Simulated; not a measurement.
# W2Se4, r2SCAN0: a self-consistent calculation at fixed positions

Program: an electronic-structure code (development build), plane waves with its own PAW datasets. The cell is strained, with displaced atoms. It was generated, and needn't be a real material.

## Input

Lengths are in Å, energies in eV and positions fractional. Keys for the starting density, mixing and convergence are left out.

```yaml
crystal:
  lattice:
    - [1.545318, 2.810592, 0.005809]
    - [-1.640866, 2.865756, -0.017799]
    - [0.093071, -0.027289, 12.456396]
  atoms:
    - { symbol: W, position: [0.355194, 0.337622, 0.249553], spin: 1.0 }
    - { symbol: W, position: [0.678548, 0.651236, 0.749504], spin: 1.0 }
    - { symbol: Se, position: [0.336913, 0.342791, 0.619933], spin: 0.0 }
    - { symbol: Se, position: [0.684321, 0.665499, 0.120516], spin: 0.0 }
    - { symbol: Se, position: [0.326664, 0.337171, 0.878889], spin: 0.0 }
    - { symbol: Se, position: [0.679959, 0.67096, 0.377616], spin: 0.0 }
kpoints:
  mp_grid: { grid: [4, 4, 1], shift: [0, 0, 0] }
magnetization:
  spin_polarized: true
scf:
  occupations: { method: fermi_dirac }
hamiltonian:
  pseudopotentials: { kind: paw }
  xc: r2scan0
basis:
  ecutwfc: 500
```

## Result

The hybrid ran on the mesh above. Its free energy and density were then corrected to a 7×6×2 mesh, by adding the change that an r2SCAN run showed between the two meshes.

- Free energy: -42699.2152 eV per cell, -7116.5359 eV per atom (its zero depends on the PAW datasets)
- Valence electrons: 92
- k-points at the start of the run: 10
- Spin: collinear, with every site's spin moment under 0.01 μB

Electrons near each atom are the smooth valence density's integral over a sphere (radii in Å: W 1.40, Se 1.40). The spheres may overlap, only waves up to 11 Å⁻¹ are summed, and the values aren't ionic charges.

| Atom | Electrons |
|---|---|
| W 1 | 12.77 |
| W 2 | 12.76 |
| Se 3 | 15.40 |
| Se 4 | 15.41 |
| Se 5 | 15.41 |
| Se 6 | 15.42 |

Long-wave Fourier components of the smooth valence density, as its integral over the cell times exp(-iG·r), in electrons:

| h k l | d, Å | Re | Im |
|---|---|---|---|
| 0 0 1 | 12.455 | 0.04 | -0.13 |
| 0 0 2 | 6.228 | -20.7 | -0.11 |
| 0 0 3 | 4.152 | 0.13 | 0.30 |
| 0 0 4 | 3.114 | -29.0 | -0.67 |
| 1 1 0 | 2.837 | -28.1 | 1.94 |
| 0 1 0 | 2.818 | -29.0 | 0.29 |
| 1 1 -1 | 2.768 | 11.3 | -1.34 |
| 1 1 1 | 2.764 | -12.6 | 0.41 |
| 0 1 -1 | 2.758 | -13.3 | 0.78 |
| 0 1 1 | 2.740 | 13.3 | -1.14 |
| 1 0 0 | 2.737 | -25.4 | 1.55 |
| 1 0 1 | 2.680 | 14.6 | 0.05 |
| 1 0 -1 | 2.668 | -13.4 | -0.17 |
| 1 1 -2 | 2.586 | 3.51 | 0.81 |

This state isn't known to be the ground state.
